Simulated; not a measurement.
# O6Pb2TeRh, a composed functional: a self-consistent calculation at fixed positions

Program: an electronic-structure code (development build), plane waves with its own PAW datasets. The cell is a known structure type with other elements put in, then strained and with its atoms displaced. It was generated, and needn't be a real material.

## Input

Lengths are in Å, energies in eV and positions fractional. Keys for the starting density, mixing and convergence are left out.

```yaml
crystal:
  lattice:
    - [-0.123247, 3.969635, 3.857824]
    - [3.789074, -0.050413, 3.784991]
    - [3.787404, 3.895132, -0.048743]
  atoms:
    - { symbol: O, position: [0.746315, 0.185539, 0.328177] }
    - { symbol: O, position: [0.237812, 0.696504, 0.280286] }
    - { symbol: O, position: [0.265766, 0.707064, 0.731768] }
    - { symbol: O, position: [0.702539, 0.262307, 0.765938] }
    - { symbol: O, position: [0.263657, 0.257114, 0.731186] }
    - { symbol: O, position: [0.778528, 0.710173, 0.233935] }
    - { symbol: Pb, position: [0.217123, 0.265956, 0.254477] }
    - { symbol: Pb, position: [0.736835, 0.713912, 0.763989] }
    - { symbol: Te, position: [0.505008, 0.536472, 0.493909] }
    - { symbol: Rh, position: [0.991879, 0.020627, 0.004272] }
kpoints:
  mp_grid: { grid: [2, 2, 2], shift: [0, 0, 0] }
magnetization:
  spin_polarized: false
scf:
  occupations: { method: fermi_dirac }
hamiltonian:
  pseudopotentials: { kind: paw }
  xc:
    exchange: pbe
    correlation: pbe
    exx: { coeff: 0.44, omega: 0.294 }
basis:
  ecutwfc: 420
```

## Result

The hybrid ran on the mesh above. Its free energy and density were then corrected to a 4×4×4 mesh, by adding the change that a PBE run showed between the two meshes.

- Free energy: -40610.6921 eV per cell, -4061.0692 eV per atom (its zero depends on the PAW datasets)
- Valence electrons: 97
- k-points at the start of the run: 8
- Spin: not polarised

Electrons near each atom are the smooth valence density's integral over a sphere (radii in Å: O 0.95, Pb 1.40, Te 1.40, Rh 1.40). The spheres may overlap, only waves up to 11 Å⁻¹ are summed, and the values aren't ionic charges.

| Atom | Electrons |
|---|---|
| O 1 | 5.80 |
| O 2 | 5.80 |
| O 3 | 6.13 |
| O 4 | 5.86 |
| O 5 | 5.83 |
| O 6 | 5.95 |
| Pb 7 | 11.83 |
| Pb 8 | 11.83 |
| Te 9 | 16.51 |
| Rh 10 | 16.68 |

Long-wave Fourier components of the smooth valence density, as its integral over the cell times exp(-iG·r), in electrons:

| h k l | d, Å | Re | Im |
|---|---|---|---|
| 1 0 0 | 4.588 | 1.47 | 0.93 |
| 0 0 1 | 4.475 | -1.50 | -0.11 |
| 0 1 0 | 4.473 | -4.50 | 0.34 |
| 1 1 1 | 4.397 | 0.93 | 1.05 |
| 1 0 1 | 3.956 | 15.1 | -4.13 |
| 0 1 1 | 3.847 | 15.0 | -3.65 |
| 1 1 0 | 3.844 | 14.3 | -1.13 |
| 1 -1 0 | 2.803 | 23.8 | 5.29 |
| 2 1 1 | 2.764 | 23.1 | -0.65 |
| 1 0 -1 | 2.763 | 23.5 | 6.63 |
| 0 1 -1 | 2.749 | 21.8 | 0.24 |
| 1 1 2 | 2.715 | 23.6 | 0.32 |
| 1 2 1 | 2.678 | 21.5 | -5.84 |
| 2 0 1 | 2.405 | 3.42 | 0.40 |

This state isn't known to be the ground state.
